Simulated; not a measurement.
# Ba3Zn2As4, HSE06: a self-consistent calculation at fixed positions

Program: an electronic-structure code (development build), plane waves with its own PAW datasets. The cell matches entry 1562725 of the Crystallography Open Database, at 1.035 times its volume per atom.

## Input

Lengths are in Å, energies in eV and positions fractional. Keys for the starting density, mixing and convergence are left out.

```yaml
crystal:
  lattice:
    - [0.0, 4.54869, 0.0]
    - [8.554839, -2.274345, 0.0]
    - [2.872678, 0.0, -6.719635]
  atoms:
    - { symbol: Ba, position: [0.1437, 0.2874, 0.41856] }
    - { symbol: Ba, position: [0.8563, 0.7126, 0.58144] }
    - { symbol: Ba, position: [0.0, 0.0, 0.0] }
    - { symbol: Zn, position: [0.32838, 0.65676, 0.96341] }
    - { symbol: Zn, position: [0.67162, 0.34324, 0.03659] }
    - { symbol: As, position: [0.20638, 0.41276, 0.83267] }
    - { symbol: As, position: [0.79362, 0.58724, 0.16733] }
    - { symbol: As, position: [0.48895, 0.9779, 0.67972] }
    - { symbol: As, position: [0.51105, 0.0221, 0.32028] }
kpoints:
  mp_grid: { grid: [3, 1, 2], shift: [0, 0, 0] }
magnetization:
  spin_polarized: false
scf:
  occupations: { method: fermi_dirac, width: 0.0572 }
hamiltonian:
  pseudopotentials: { kind: paw }
  xc: hse06
basis:
  ecutwfc: 420
```

## Result

The hybrid ran on the mesh above. Its free energy and density were then corrected to a 4×3×3 mesh, by adding the change that a PBE run showed between the two meshes.

- Free energy: -43938.7789 eV per cell, -4882.0865 eV per atom (its zero depends on the PAW datasets)
- Valence electrons: 114
- k-points at the start of the run: 4
- Spin: not polarised

Electrons near each atom are the smooth valence density's integral over a sphere (radii in Å: Ba 1.40, Zn 1.40, As 1.40). The spheres may overlap, only waves up to 11 Å⁻¹ are summed, and the values aren't ionic charges.

| Atom | Electrons |
|---|---|
| Ba 1 | 7.34 |
| Ba 2 | 7.34 |
| Ba 3 | 7.39 |
| Zn 4 | 11.11 |
| Zn 5 | 11.11 |
| As 6 | 14.08 |
| As 7 | 14.08 |
| As 8 | 14.08 |
| As 9 | 14.08 |

Long-wave Fourier components of the smooth valence density, as its integral over the cell times exp(-iG·r), in electrons:

| h k l | d, Å | Re | Im |
|---|---|---|---|
| 0 1 0 | 7.866 | -4.21 | 0.00 |
| 0 0 1 | 6.720 | 17.6 | 0.00 |
| 0 1 1 | 6.532 | -26.8 | 0.00 |
| 1 0 0 | 4.370 | -14.3 | 0.00 |
| 1 -1 0 | 4.370 | -14.3 | 0.00 |
| 0 1 -1 | 4.336 | -22.5 | 0.00 |
| 0 2 1 | 4.187 | -16.2 | 0.00 |
| 0 2 0 | 3.933 | 21.9 | 0.00 |
| 1 0 1 | 3.861 | 25.0 | 0.00 |
| 1 -1 -1 | 3.861 | 25.0 | 0.00 |
| 0 1 2 | 3.651 | 3.03 | 0.00 |
| 1 0 -1 | 3.493 | -16.5 | 0.00 |
| 1 -1 1 | 3.493 | -16.5 | 0.00 |
| 1 1 1 | 3.439 | 18.5 | 0.00 |

This state isn't known to be the ground state.
